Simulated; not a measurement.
# C2PNOH4, PBE: a self-consistent calculation at fixed positions

Program: an electronic-structure code (development build), plane waves with its own PAW datasets. The system is an isolated atom, molecule or cluster in a periodic box.

## Input

Lengths are in Å, energies in eV and positions fractional. Keys for the starting density, mixing and convergence are left out.

```yaml
crystal:
  lattice:
    - [12.093838, 0.0, 0.0]
    - [0.0, 11.880289, 0.0]
    - [0.0, 0.0, 13.160591]
  atoms:
    - { symbol: C, position: [0.559920275, 0.509185069, 0.520853453] }
    - { symbol: C, position: [0.490139066, 0.453721301, 0.465328676] }
    - { symbol: P, position: [0.441995403, 0.514253399, 0.34582157] }
    - { symbol: "N", position: [0.591228717, 0.463375974, 0.622204983] }
    - { symbol: O, position: [0.372948285, 0.620347958, 0.342718333] }
    - { symbol: H, position: [0.591067537, 0.590617294, 0.492843567] }
    - { symbol: H, position: [0.456130656, 0.379652042, 0.494414386] }
    - { symbol: H, position: [0.627051715, 0.525978506, 0.657096625] }
    - { symbol: H, position: [0.523018318, 0.436488136, 0.657281667] }
kpoints:
  mp_grid: { grid: [1, 1, 1], shift: [0.0, 0.0, 0.0] }
magnetization:
  spin_polarized: false
scf:
  occupations: { method: fixed }
  lower_state_search: "off"
hamiltonian:
  pseudopotentials: { kind: paw }
  xc: pbe
basis:
  ecutwfc: 420
```

## Result

- Free energy: -2270.4534 eV per cell, -252.2726 eV per atom (its zero depends on the PAW datasets)
- Valence electrons: 28
- k-points at the start of the run: 1
- Spin: not polarised

Electrons near each atom are the smooth valence density's integral over a sphere (radii in Å: C 1.06, P 1.39, N 1.02, O 0.95, H 0.66). The spheres may overlap, only waves up to 11 Å⁻¹ are summed, and the values aren't ionic charges.

| Atom | Electrons |
|---|---|
| C 1 | 4.67 |
| C 2 | 4.71 |
| P 3 | 5.88 |
| N 4 | 5.47 |
| O 5 | 5.72 |
| H 6 | 0.86 |
| H 7 | 0.92 |
| H 8 | 1.04 |
| H 9 | 0.99 |

Long-wave Fourier components of the smooth valence density, as its integral over the cell times exp(-iG·r), in electrons:

| h k l | d, Å | Re | Im |
|---|---|---|---|
| 0 0 1 | 13.161 | -20.1 | -4.43 |
| 1 0 0 | 12.094 | -23.3 | -1.09 |
| 0 1 0 | 11.880 | -24.5 | 2.17 |
| 1 0 1 | 8.905 | 9.48 | 2.74 |
| 1 0 -1 | 8.905 | 24.6 | -3.73 |
| 0 1 1 | 8.819 | 22.2 | 2.33 |
| 0 1 -1 | 8.819 | 13.3 | -3.45 |
| 1 1 0 | 8.475 | 23.8 | -1.01 |
| 1 -1 0 | 8.475 | 17.4 | 0.88 |
| 1 1 1 | 7.125 | -13.7 | -3.28 |
| 1 1 -1 | 7.125 | -19.9 | 5.25 |
| 1 -1 1 | 7.125 | -4.18 | 1.08 |
| 1 -1 -1 | 7.125 | -23.0 | 1.21 |
| 0 0 2 | 6.580 | 4.23 | 3.37 |

This state isn't known to be the ground state.
